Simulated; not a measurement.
# Ir4Ho2, PBE: a self-consistent calculation at fixed positions

Program: an electronic-structure code (development build), plane waves with its own PAW datasets. The cell is a known structure type with other elements put in, at an estimated volume. It was generated, and needn't be a real material.

## Input

Lengths are in Å, energies in eV and positions fractional. Keys for the starting density, mixing and convergence are left out.

```yaml
crystal:
  lattice:
    - [0.0, 3.74179, 3.74179]
    - [3.74179, 0.0, 3.74179]
    - [3.74179, 3.74179, 0.0]
  atoms:
    - { symbol: Ir, position: [0.625, 0.625, 0.625] }
    - { symbol: Ir, position: [0.125, 0.625, 0.625] }
    - { symbol: Ir, position: [0.625, 0.625, 0.125] }
    - { symbol: Ir, position: [0.625, 0.125, 0.625] }
    - { symbol: Ho, position: [0.0, 0.0, 0.0] }
    - { symbol: Ho, position: [0.25, 0.25, 0.25] }
kpoints:
  mp_grid: { grid: [4, 4, 4], shift: [0.0, 0.0, 0.0] }
magnetization:
  spin_polarized: false
scf:
  occupations: { method: gaussian, width: 0.0223 }
  lower_state_search: "off"
hamiltonian:
  pseudopotentials: { kind: paw }
  xc: pbe
basis:
  ecutwfc: 420
```

## Result

- Free energy: -70378.4677 eV per cell, -11729.7446 eV per atom (its zero depends on the PAW datasets)
- Energy extrapolated to zero smearing: -70378.4572 eV per cell
- Valence electrons: 110
- k-points at the start of the run: 8
- Spin: not polarised

Electrons near each atom are the smooth valence density's integral over a sphere (radii in Å: Ir 1.40, Ho 1.40). The spheres may overlap, only waves up to 11 Å⁻¹ are summed, and the values aren't ionic charges.

| Atom | Electrons |
|---|---|
| Ir 1 | 16.20 |
| Ir 2 | 16.20 |
| Ir 3 | 16.20 |
| Ir 4 | 16.20 |
| Ho 5 | 19.09 |
| Ho 6 | 19.09 |

Long-wave Fourier components of the smooth valence density, as its integral over the cell times exp(-iG·r), in electrons:

| h k l | d, Å | Re | Im |
|---|---|---|---|
| 0 0 1 | 4.321 | -1.77 | 1.77 |
| 0 1 0 | 4.321 | -1.77 | 1.77 |
| 1 0 0 | 4.321 | -1.77 | 1.77 |
| 1 1 1 | 4.321 | -1.77 | -1.77 |
| 0 1 -1 | 2.646 | 24.6 | 0.00 |
| 1 0 -1 | 2.646 | 24.6 | 0.00 |
| 1 1 2 | 2.646 | 24.6 | 0.00 |
| 1 2 1 | 2.646 | 24.6 | 0.00 |
| 1 -1 0 | 2.646 | 24.6 | 0.00 |
| 2 1 1 | 2.646 | 24.6 | 0.00 |
| 0 1 2 | 2.256 | 20.6 | 20.6 |
| 0 2 1 | 2.256 | 20.6 | 20.6 |
| 1 0 2 | 2.256 | 20.6 | 20.6 |
| 1 1 -1 | 2.256 | 20.6 | -20.6 |

This state isn't known to be the ground state.
